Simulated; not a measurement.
# Na6Al2P4, r2SCAN: a self-consistent calculation at fixed positions

Program: an electronic-structure code (development build), plane waves with its own PAW datasets. The cell is strained, with displaced atoms. It was generated, and needn't be a real material.

## Input

Lengths are in Å, energies in eV and positions fractional. Keys for the starting density, mixing and convergence are left out.

```yaml
crystal:
  lattice:
    - [-0.013377, 0.21106, 6.07177]
    - [6.828988, -0.317683, -0.014909]
    - [3.111755, 6.111622, -2.814219]
  atoms:
    - { symbol: Na, position: [0.283365, 0.472592, 0.99203] }
    - { symbol: Na, position: [0.76659, 0.54913, 0.988558] }
    - { symbol: Al, position: [0.201657, 0.980634, 0.990612] }
    - { symbol: Al, position: [0.695553, 0.996584, 0.993065] }
    - { symbol: P, position: [0.055869, 0.038227, 0.212362] }
    - { symbol: P, position: [0.885, 0.946459, 0.769071] }
    - { symbol: P, position: [0.438609, 0.33612, 0.810343] }
    - { symbol: P, position: [0.595592, 0.754779, 0.20238] }
    - { symbol: Na, position: [0.275895, 0.014441, 0.607523] }
    - { symbol: Na, position: [0.695179, 0.99383, 0.352075] }
    - { symbol: Na, position: [0.215801, 0.601279, 0.405669] }
    - { symbol: Na, position: [0.770622, 0.410948, 0.554656] }
kpoints:
  mp_grid: { grid: [3, 3, 3], shift: [0.0, 0.5, 0.5] }
magnetization:
  spin_polarized: false
scf:
  occupations: { method: fermi_dirac, width: 0.1183 }
  lower_state_search: "off"
hamiltonian:
  pseudopotentials: { kind: paw }
  xc: r2scan
basis:
  ecutwfc: 500
```

## Result

- Free energy: -13053.2493 eV per cell, -1087.7708 eV per atom (its zero depends on the PAW datasets)
- Energy extrapolated to zero smearing: -13053.2489 eV per cell
- Valence electrons: 80
- k-points at the start of the run: 14
- Spin: not polarised

Electrons near each atom are the smooth valence density's integral over a sphere (radii in Å: Na 1.40, Al 1.40, P 1.39). The spheres may overlap, only waves up to 11 Å⁻¹ are summed, and the values aren't ionic charges.

| Atom | Electrons |
|---|---|
| Na 1 | 8.43 |
| Na 2 | 8.33 |
| Al 3 | 2.43 |
| Al 4 | 2.71 |
| P 5 | 4.70 |
| P 6 | 4.72 |
| P 7 | 4.56 |
| P 8 | 4.87 |
| Na 9 | 8.30 |
| Na 10 | 8.59 |
| Na 11 | 8.32 |
| Na 12 | 8.28 |

Long-wave Fourier components of the smooth valence density, as the integral over the cell of the density times exp(-iG·r), in electrons:

| h k l | d, Å | Re | Im |
|---|---|---|---|
| 0 0 1 | 6.343 | -1.02 | -2.02 |
| 0 1 0 | 6.249 | -2.89 | 2.42 |
| 0 1 1 | 5.774 | -0.89 | -1.49 |
| 1 0 0 | 5.625 | -2.41 | 1.88 |
| 1 0 -1 | 5.324 | -5.09 | 1.12 |
| 1 1 0 | 4.527 | 2.00 | 2.10 |
| 1 -1 -1 | 4.524 | -0.58 | -1.27 |
| 1 -1 0 | 3.903 | 1.13 | -0.01 |
| 0 1 -1 | 3.755 | -18.7 | 3.81 |
| 1 1 -1 | 3.703 | -11.4 | 1.76 |
| 1 1 1 | 3.667 | 2.64 | 4.28 |
| 1 0 1 | 3.588 | 1.75 | 0.93 |
| 1 -1 -2 | 3.497 | 10.6 | -4.42 |
| 0 1 2 | 3.448 | -27.7 | -5.75 |

This state isn't known to be the ground state.
